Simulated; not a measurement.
# Pt4Al4Dy4, PBE: a self-consistent calculation at fixed positions

Program: an electronic-structure code (development build), plane waves with its own PAW datasets. The cell is a known structure type with other elements put in, then strained and with its atoms displaced. It was generated, and needn't be a real material.

## Input

Lengths are in Å, energies in eV and positions fractional. Keys for the starting density, mixing and convergence are left out.

```yaml
crystal:
  lattice:
    - [7.279756, 0.073873, 0.004179]
    - [0.044225, 4.379346, -0.017117]
    - [0.004526, -0.030971, 7.819923]
  atoms:
    - { symbol: Pt, position: [0.805441, 0.231043, 0.375245] }
    - { symbol: Pt, position: [0.705344, 0.74691, 0.884716] }
    - { symbol: Pt, position: [0.291817, 0.242405, 0.120937] }
    - { symbol: Pt, position: [0.215837, 0.743733, 0.618951] }
    - { symbol: Al, position: [0.133073, 0.256769, 0.431015] }
    - { symbol: Al, position: [0.350061, 0.780967, 0.94684] }
    - { symbol: Al, position: [0.645957, 0.249135, 0.062086] }
    - { symbol: Al, position: [0.843088, 0.757831, 0.567393] }
    - { symbol: Dy, position: [0.485533, 0.771474, 0.305478] }
    - { symbol: Dy, position: [0.027569, 0.262302, 0.825346] }
    - { symbol: Dy, position: [0.974731, 0.740652, 0.180175] }
    - { symbol: Dy, position: [0.529272, 0.255107, 0.670021] }
kpoints:
  mp_grid: { grid: [3, 4, 3], shift: [0.5, 0.0, 0.5] }
magnetization:
  spin_polarized: false
scf:
  occupations: { method: fermi_dirac }
  lower_state_search: "off"
hamiltonian:
  pseudopotentials: { kind: paw }
  xc: pbe
basis:
  ecutwfc: 420
```

## Result

- Free energy: -94662.0117 eV per cell, -7888.5010 eV per atom (its zero depends on the PAW datasets)
- Energy extrapolated to zero smearing: -94660.4456 eV per cell
- Valence electrons: 164
- k-points at the start of the run: 19
- Spin: not polarised

Electrons near each atom are the smooth valence density's integral over a sphere (radii in Å: Pt 1.40, Al 1.40, Dy 1.40). The spheres may overlap, only waves up to 11 Å⁻¹ are summed, and the values aren't ionic charges.

| Atom | Electrons |
|---|---|
| Pt 1 | 17.12 |
| Pt 2 | 17.07 |
| Pt 3 | 17.11 |
| Pt 4 | 17.00 |
| Al 5 | 2.24 |
| Al 6 | 2.23 |
| Al 7 | 2.22 |
| Al 8 | 2.15 |
| Dy 9 | 17.93 |
| Dy 10 | 17.90 |
| Dy 11 | 17.94 |
| Dy 12 | 17.89 |

Long-wave Fourier components of the smooth valence density, as its integral over the cell times exp(-iG·r), in electrons:

| h k l | d, Å | Re | Im |
|---|---|---|---|
| 0 0 1 | 7.820 | 1.72 | -2.48 |
| 1 0 0 | 7.279 | 0.24 | 0.90 |
| 1 0 1 | 5.331 | 13.2 | -0.89 |
| 1 0 -1 | 5.324 | 11.0 | 0.33 |
| 0 1 0 | 4.379 | 1.31 | 0.00 |
| 0 0 2 | 3.910 | -31.1 | -2.53 |
| 0 1 -1 | 3.833 | -17.0 | 6.06 |
| 0 1 1 | 3.808 | 13.8 | -2.88 |
| 1 1 0 | 3.786 | -4.27 | -1.17 |
| 1 -1 0 | 3.719 | -2.23 | 2.78 |
| 2 0 0 | 3.639 | 10.3 | -0.56 |
| 1 0 2 | 3.446 | -37.7 | 4.33 |
| 1 0 -2 | 3.443 | 39.1 | -5.21 |
| 1 1 -1 | 3.416 | -35.4 | -6.22 |

This state isn't known to be the ground state.
